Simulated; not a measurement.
# Fe2S2I2, PBE: a self-consistent calculation at fixed positions

Program: an electronic-structure code (development build), plane waves with its own PAW datasets. The cell is a known structure type with other elements put in, then strained and with its atoms displaced. It was generated, and needn't be a real material.

## Input

Lengths are in Å, energies in eV and positions fractional. Keys for the starting density, mixing and convergence are left out.

```yaml
crystal:
  lattice:
    - [4.297978, 0.00613, -0.039785]
    - [-2.14368, 3.70027, 0.004119]
    - [-0.098708, -2.512456, 10.265248]
  atoms:
    - { symbol: Fe, position: [0.385731, 0.759166, 0.144361] }
    - { symbol: Fe, position: [0.604711, 0.231591, 0.857126] }
    - { symbol: S, position: [0.297408, 0.587253, 0.899163] }
    - { symbol: S, position: [0.700282, 0.396421, 0.096102] }
    - { symbol: I, position: [0.113132, 0.221047, 0.343773] }
    - { symbol: I, position: [0.888479, 0.779784, 0.649372] }
kpoints:
  mp_grid: { grid: [5, 5, 2], shift: [0.0, 0.5, 0.0] }
magnetization:
  spin_polarized: false
scf:
  occupations: { method: fermi_dirac }
  lower_state_search: "off"
hamiltonian:
  pseudopotentials: { kind: paw }
  xc: pbe
basis:
  ecutwfc: 420
```

## Result

- Free energy: -25788.5236 eV per cell, -4298.0873 eV per atom (its zero depends on the PAW datasets)
- Energy extrapolated to zero smearing: -25788.3286 eV per cell
- Valence electrons: 78
- k-points at the start of the run: 26
- Spin: not polarised

Electrons near each atom are the smooth valence density's integral over a sphere (radii in Å: Fe 1.40, S 1.32, I 1.40). The spheres may overlap, only waves up to 11 Å⁻¹ are summed, and the values aren't ionic charges.

| Atom | Electrons |
|---|---|
| Fe 1 | 15.16 |
| Fe 2 | 15.19 |
| S 3 | 5.15 |
| S 4 | 5.15 |
| I 5 | 14.97 |
| I 6 | 14.96 |

Long-wave Fourier components of the smooth valence density, as its integral over the cell times exp(-iG·r), in electrons:

| h k l | d, Å | Re | Im |
|---|---|---|---|
| 0 0 1 | 10.253 | 9.70 | -0.35 |
| 0 0 2 | 5.127 | -13.0 | -0.28 |
| 1 -1 0 | 3.691 | -1.24 | 0.02 |
| 1 0 0 | 3.686 | -3.52 | -0.69 |
| 0 1 -1 | 3.680 | -4.15 | -1.10 |
| 1 0 -1 | 3.634 | -2.70 | -0.01 |
| 1 -1 1 | 3.599 | -0.48 | 0.18 |
| 0 1 0 | 3.593 | 0.90 | -0.23 |
| 0 0 3 | 3.418 | -2.07 | 1.64 |
| 1 -1 -1 | 3.359 | -43.2 | 0.25 |
| 0 1 -2 | 3.348 | -43.9 | 0.11 |
| 1 0 1 | 3.324 | -42.8 | -0.90 |
| 1 0 -2 | 3.213 | -5.56 | 1.77 |
| 1 -1 2 | 3.162 | -3.63 | -0.82 |

This state isn't known to be the ground state.
